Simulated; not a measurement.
# Zn8F15, r2SCAN: a self-consistent calculation at fixed positions

Program: an electronic-structure code (development build), plane waves with its own PAW datasets. The cell is a crystal's, with a point defect. It was generated, and needn't be a real material.

## Input

Lengths are in Å, energies in eV and positions fractional. Keys for the starting density, mixing and convergence are left out.

```yaml
crystal:
  lattice:
    - [4.72344787, 4.72344787, 0.0]
    - [-4.72344787, 4.72344787, 0.0]
    - [0.0, 0.0, 6.23495119]
  atoms:
    - { symbol: Zn, position: [0.0, 0.0, 0.0], spin: 0.3333 }
    - { symbol: Zn, position: [0.0, 0.0, 0.5], spin: 0.3333 }
    - { symbol: Zn, position: [0.5, 0.5, 0.0] }
    - { symbol: Zn, position: [0.5, 0.5, 0.5] }
    - { symbol: Zn, position: [0.5, 0.0, 0.25] }
    - { symbol: Zn, position: [0.5, 0.0, 0.75] }
    - { symbol: Zn, position: [0.0, 0.5, 0.25] }
    - { symbol: Zn, position: [0.0, 0.5, 0.75], spin: 0.3333 }
    - { symbol: F, position: [0.304, 0.0, 0.0] }
    - { symbol: F, position: [0.304, 0.0, 0.5] }
    - { symbol: F, position: [0.804, 0.5, 0.0] }
    - { symbol: F, position: [0.804, 0.5, 0.5] }
    - { symbol: F, position: [0.696, 0.0, 0.0] }
    - { symbol: F, position: [0.696, 0.0, 0.5] }
    - { symbol: F, position: [0.196, 0.5, 0.0] }
    - { symbol: F, position: [0.196, 0.5, 0.5] }
    - { symbol: F, position: [0.5, 0.696, 0.25] }
    - { symbol: F, position: [0.5, 0.696, 0.75] }
    - { symbol: F, position: [0.0, 0.196, 0.25] }
    - { symbol: F, position: [0.0, 0.196, 0.75] }
    - { symbol: F, position: [0.5, 0.304, 0.25] }
    - { symbol: F, position: [0.5, 0.304, 0.75] }
    - { symbol: F, position: [0.0, 0.804, 0.25] }
kpoints:
  mp_grid: { grid: [3, 3, 3], shift: [0.5, 0.5, 0.0] }
magnetization:
  spin_polarized: true
scf:
  occupations: { method: gaussian, width: 0.0378 }
hamiltonian:
  pseudopotentials: { kind: paw }
  xc: r2scan
basis:
  ecutwfc: 500
```

## Result

- Free energy: -38764.5412 eV per cell, -1685.4148 eV per atom (its zero depends on the PAW datasets)
- Energy extrapolated to zero smearing: -38764.5404 eV per cell
- Valence electrons: 201
- k-points at the start of the run: 8
- Spin: collinear

Electrons near each atom are the smooth valence density's integral over a sphere (radii in Å: Zn 1.40, F 0.96). The spheres may overlap, only waves up to 11 Å⁻¹ are summed, and the values aren't ionic charges. The spin moments are the program's own, from other spheres that don't overlap.

| Atom | Electrons | Spin moment, μB |
|---|---|---|
| Zn 1 | 11.42 | 0.03 |
| Zn 2 | 11.42 | 0.03 |
| Zn 3 | 11.57 | 0.00 |
| Zn 4 | 11.57 | 0.00 |
| Zn 5 | 11.57 | 0.00 |
| Zn 6 | 11.57 | 0.00 |
| Zn 7 | 11.56 | 0.00 |
| Zn 8 | 11.41 | 0.02 |
| F 9 | 6.77 | 0.01 |
| F 10 | 6.77 | 0.01 |
| F 11 | 6.77 | 0.01 |
| F 12 | 6.77 | 0.01 |
| F 13 | 6.77 | 0.01 |
| F 14 | 6.77 | 0.01 |
| F 15 | 6.77 | 0.01 |
| F 16 | 6.77 | 0.01 |
| F 17 | 6.77 | 0.00 |
| F 18 | 6.77 | 0.00 |
| F 19 | 6.77 | 0.00 |
| F 20 | 6.76 | 0.02 |
| F 21 | 6.77 | 0.00 |
| F 22 | 6.77 | 0.00 |
| F 23 | 6.77 | 0.02 |

Long-wave Fourier components of the smooth valence density, as its integral over the cell times exp(-iG·r), in electrons:

| h k l | d, Å | Re | Im |
|---|---|---|---|
| 0 1 0 | 6.680 | -2.21 | -6.29 |
| 1 0 0 | 6.680 | -6.70 | 0.00 |
| 0 0 1 | 6.235 | 0.00 | -6.64 |
| 1 1 0 | 4.723 | -2.10 | -5.98 |
| 1 -1 0 | 4.723 | -2.10 | 5.98 |
| 0 1 1 | 4.558 | 5.95 | -2.08 |
| 0 1 -1 | 4.558 | -5.95 | 2.08 |
| 1 0 1 | 4.558 | 0.00 | -6.31 |
| 1 0 -1 | 4.558 | 0.00 | 6.31 |
| 1 1 1 | 3.765 | 5.64 | -1.97 |
| 1 1 -1 | 3.765 | -5.64 | 1.97 |
| 1 -1 1 | 3.765 | -5.64 | -1.97 |
| 1 -1 -1 | 3.765 | 5.64 | 1.97 |
| 0 2 0 | 3.340 | 84.9 | -3.60 |

This state isn't known to be the ground state.
